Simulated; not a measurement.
# Mo4Co8, PBE with spin-orbit coupling: a self-consistent calculation at fixed positions

Program: an electronic-structure code (development build), plane waves with its own PAW datasets. The cell is a known structure type with other elements put in, then strained and with its atoms displaced. It was generated, and needn't be a real material.

## Input

Lengths are in Å, energies in eV and positions fractional. Keys for the starting density, mixing and convergence are left out.

```yaml
crystal:
  lattice:
    - [4.672776, 0.141128, -0.018304]
    - [-2.214168, 3.83787, -0.013396]
    - [-0.030419, -0.043268, 7.781216]
  atoms:
    - { symbol: Mo, position: [0.334618, 0.690498, 0.568804] }
    - { symbol: Mo, position: [0.673539, 0.357501, 0.064263] }
    - { symbol: Mo, position: [0.323513, 0.671183, 0.93042] }
    - { symbol: Mo, position: [0.709147, 0.329951, 0.412653] }
    - { symbol: Co, position: [0.00539, 0.965195, 0.498401] }
    - { symbol: Co, position: [0.027883, 0.017146, 0.009836] }
    - { symbol: Co, position: [0.150652, 0.294656, 0.264464] }
    - { symbol: Co, position: [0.819489, 0.210199, 0.741818] }
    - { symbol: Co, position: [0.685836, 0.887719, 0.226872] }
    - { symbol: Co, position: [0.819688, 0.698331, 0.778476] }
    - { symbol: Co, position: [0.150767, 0.868305, 0.269766] }
    - { symbol: Co, position: [0.336672, 0.211945, 0.724767] }
kpoints:
  mp_grid: { grid: [5, 5, 3], shift: [0.0, 0.0, 0.0] }
magnetization:
  noncollinear: true
  spin_orbit: true
scf:
  occupations: { method: fermi_dirac, width: 0.1417 }
hamiltonian:
  pseudopotentials: { kind: paw_fr }
  xc: pbe
basis:
  ecutwfc: 420
```

## Result

- Free energy: -60836.4370 eV per cell, -5069.7031 eV per atom (its zero depends on the PAW datasets)
- Energy extrapolated to zero smearing: -60835.8271 eV per cell
- Valence electrons: 192
- k-points at the start of the run: 38
- Spin: spinor wavefunctions, with every site's spin moment under 0.01 μB

Electrons near each atom are the smooth valence density's integral over a sphere (radii in Å: Mo 1.40, Co 1.39). The spheres may overlap, only waves up to 11 Å⁻¹ are summed, and the values aren't ionic charges.

| Atom | Electrons |
|---|---|
| Mo 1 | 12.77 |
| Mo 2 | 12.81 |
| Mo 3 | 12.76 |
| Mo 4 | 12.90 |
| Co 5 | 17.73 |
| Co 6 | 17.50 |
| Co 7 | 18.15 |
| Co 8 | 17.32 |
| Co 9 | 17.72 |
| Co 10 | 17.51 |
| Co 11 | 18.25 |
| Co 12 | 17.40 |

Long-wave Fourier components of the smooth valence density, as its integral over the cell times exp(-iG·r), in electrons:

| h k l | d, Å | Re | Im |
|---|---|---|---|
| 0 0 1 | 7.781 | -0.84 | -2.19 |
| 1 0 0 | 4.118 | 27.6 | 1.64 |
| 0 1 0 | 3.903 | 27.7 | -5.01 |
| 1 -1 0 | 3.901 | 24.6 | -4.48 |
| 0 0 2 | 3.890 | -30.0 | 1.29 |
| 1 0 -1 | 3.658 | 5.93 | 13.3 |
| 1 0 1 | 3.621 | -10.6 | -2.52 |
| 0 1 -1 | 3.504 | -8.30 | 14.7 |
| 1 -1 -1 | 3.488 | -3.91 | 4.00 |
| 1 -1 1 | 3.486 | 11.7 | 0.79 |
| 0 1 1 | 3.473 | 2.56 | -11.3 |
| 1 0 -2 | 2.845 | 3.45 | -13.6 |
| 1 0 2 | 2.811 | 3.12 | 1.58 |
| 0 1 -2 | 2.771 | 4.96 | 15.8 |

This state isn't known to be the ground state.
